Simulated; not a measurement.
# Cl6Br2SbI3, a composed functional: a self-consistent calculation at fixed positions

Program: an electronic-structure code (development build), plane waves with its own PAW datasets. The cell is strained, with displaced atoms. It was generated, and needn't be a real material.

## Input

Lengths are in Å, energies in eV and positions fractional. Keys for the starting density, mixing and convergence are left out.

```yaml
crystal:
  lattice:
    - [7.366952, 0.088166, 0.00137]
    - [1.238131, 7.259876, 0.049532]
    - [0.980308, 0.195822, 7.773554]
  atoms:
    - { symbol: Cl, position: [0.676301, 0.725354, 0.452827] }
    - { symbol: Cl, position: [0.290685, 0.319069, 0.546252] }
    - { symbol: Cl, position: [0.804279, 0.22813, 0.510938] }
    - { symbol: Cl, position: [0.185699, 0.757244, 0.504793] }
    - { symbol: Br, position: [0.474999, 0.26597, 0.885293] }
    - { symbol: Br, position: [0.460411, 0.760839, 0.073721] }
    - { symbol: Sb, position: [0.000596, 0.484223, 0.516394] }
    - { symbol: I, position: [0.650822, 0.201597, 0.167015] }
    - { symbol: I, position: [0.381625, 0.73964, 0.816119] }
    - { symbol: I, position: [0.986717, 0.967392, 0.973303] }
    - { symbol: Cl, position: [0.10801, 0.49128, 0.209273] }
    - { symbol: Cl, position: [0.897154, 0.558292, 0.837203] }
kpoints:
  mp_grid: { grid: [3, 3, 3], shift: [0.0, 0.5, 0.0] }
magnetization:
  spin_polarized: false
scf:
  occupations: { method: fermi_dirac }
  lower_state_search: "off"
hamiltonian:
  pseudopotentials: { kind: paw }
  xc: { exchange: r2scan, correlation: pbe }
basis:
  ecutwfc: 500
```

## Result

- Free energy: -41170.9522 eV per cell, -3430.9127 eV per atom (its zero depends on the PAW datasets)
- Energy extrapolated to zero smearing: -41170.9156 eV per cell
- Valence electrons: 122
- k-points at the start of the run: 14
- Spin: not polarised

Electrons near each atom are the smooth valence density's integral over a sphere (radii in Å: Cl 1.28, Br 1.40, Sb 1.40, I 1.40). The spheres may overlap, only waves up to 11 Å⁻¹ are summed, and the values aren't ionic charges.

| Atom | Electrons |
|---|---|
| Cl 1 | 6.11 |
| Cl 2 | 6.26 |
| Cl 3 | 6.13 |
| Cl 4 | 6.18 |
| Br 5 | 5.94 |
| Br 6 | 6.33 |
| Sb 7 | 12.81 |
| I 8 | 14.84 |
| I 9 | 15.15 |
| I 10 | 14.90 |
| Cl 11 | 6.19 |
| Cl 12 | 6.13 |

Long-wave Fourier components of the smooth valence density, as its integral over the cell times exp(-iG·r), in electrons:

| h k l | d, Å | Re | Im |
|---|---|---|---|
| 0 0 1 | 7.772 | 6.04 | 5.85 |
| 0 1 0 | 7.241 | -9.26 | 5.07 |
| 1 0 0 | 7.197 | 6.77 | 0.43 |
| 1 0 1 | 5.622 | 2.99 | 2.58 |
| 1 1 0 | 5.620 | 12.6 | 7.44 |
| 0 1 1 | 5.380 | 7.49 | 0.80 |
| 0 1 -1 | 5.219 | 42.1 | 7.13 |
| 1 0 -1 | 4.994 | -25.4 | 2.15 |
| 1 1 1 | 4.827 | 40.9 | 7.50 |
| 1 -1 0 | 4.709 | -24.9 | 7.30 |
| 1 1 -1 | 4.322 | 11.7 | 1.90 |
| 1 -1 1 | 4.134 | 9.88 | 2.41 |
| 1 -1 -1 | 3.929 | 11.4 | -9.66 |
| 0 0 2 | 3.886 | 21.0 | 2.22 |

This state isn't known to be the ground state.
